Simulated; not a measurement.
# P8Li6, a composed functional: a self-consistent calculation at fixed positions

Program: an electronic-structure code (development build), plane waves with its own PAW datasets. The cell is a known structure type with other elements put in, at an estimated volume. It was generated, and needn't be a real material.

## Input

Lengths are in Å, energies in eV and positions fractional. Keys for the starting density, mixing and convergence are left out.

```yaml
crystal:
  lattice:
    - [-6.222356, 0.0, 2.576762]
    - [0.0, 0.0, 5.153524]
    - [0.0, 7.640623, 2.576762]
  atoms:
    - { symbol: P, position: [0.3066, 0.4442, 0.8478] }
    - { symbol: P, position: [0.6934, 0.5986, 0.1522] }
    - { symbol: P, position: [0.1934, 0.0008, 0.3478] }
    - { symbol: P, position: [0.8066, 0.542, 0.6522] }
    - { symbol: P, position: [0.8436, 0.8223, 0.0048] }
    - { symbol: P, position: [0.1564, 0.6707, 0.9952] }
    - { symbol: P, position: [0.6564, 0.9159, 0.5048] }
    - { symbol: P, position: [0.3436, 0.0771, 0.4952] }
    - { symbol: Li, position: [0.50936, 0.16984, 0.16252] }
    - { symbol: Li, position: [0.49064, 0.84172, 0.83748] }
    - { symbol: Li, position: [0.99064, 0.9292, 0.66252] }
    - { symbol: Li, position: [0.00936, 0.58236, 0.33748] }
    - { symbol: Li, position: [0.0, 0.25, 0.0] }
    - { symbol: Li, position: [0.5, 0.5, 0.5] }
kpoints:
  mp_grid: { grid: [3, 4, 3], shift: [0.0, 0.0, 0.5] }
magnetization:
  spin_polarized: false
scf:
  occupations: { method: fermi_dirac, width: 0.0806 }
  lower_state_search: "off"
hamiltonian:
  pseudopotentials: { kind: paw }
  xc:
    exchange: { pbe: { weight: 1.0, kappa: 1.216, mu: 0.265 } }
    correlation: pbe
total_charge: 1
basis:
  ecutwfc: 420
```

## Result

- Free energy: -7374.3148 eV per cell, -526.7368 eV per atom (its zero depends on the PAW datasets)
- Energy extrapolated to zero smearing: -7374.2334 eV per cell
- Valence electrons: 57
- k-points at the start of the run: 19
- Spin: not polarised

Electrons near each atom are the smooth valence density's integral over a sphere (radii in Å: P 1.39, Li 1.40). The spheres may overlap, only waves up to 11 Å⁻¹ are summed, and the values aren't ionic charges.

| Atom | Electrons |
|---|---|
| P 1 | 4.82 |
| P 2 | 4.82 |
| P 3 | 4.82 |
| P 4 | 4.82 |
| P 5 | 5.37 |
| P 6 | 5.37 |
| P 7 | 5.37 |
| P 8 | 5.37 |
| Li 9 | 2.59 |
| Li 10 | 2.59 |
| Li 11 | 2.59 |
| Li 12 | 2.59 |
| Li 13 | 2.61 |
| Li 14 | 2.61 |

Long-wave Fourier components of the smooth valence density, as its integral over the cell times exp(-iG·r), in electrons:

| h k l | d, Å | Re | Im |
|---|---|---|---|
| 1 0 1 | 4.825 | 4.48 | 0.00 |
| 1 0 -1 | 4.825 | 4.49 | 0.00 |
| 0 1 0 | 4.546 | -0.04 | 7.15 |
| 0 1 1 | 4.546 | -7.15 | -0.04 |
| 1 1 0 | 4.546 | -7.15 | -0.04 |
| 1 1 1 | 4.546 | -0.04 | 7.15 |
| 0 0 2 | 3.820 | 7.54 | 0.00 |
| 0 1 2 | 3.478 | 2.26 | 2.02 |
| 0 1 -1 | 3.478 | -2.02 | 2.25 |
| 1 1 2 | 3.478 | -2.02 | 2.26 |
| 1 1 -1 | 3.478 | 2.26 | 2.02 |
| 1 0 2 | 3.256 | 8.38 | 0.00 |
| 1 0 -2 | 3.256 | -8.39 | 0.00 |
| 1 -1 0 | 3.162 | 2.79 | -3.54 |

This state isn't known to be the ground state.
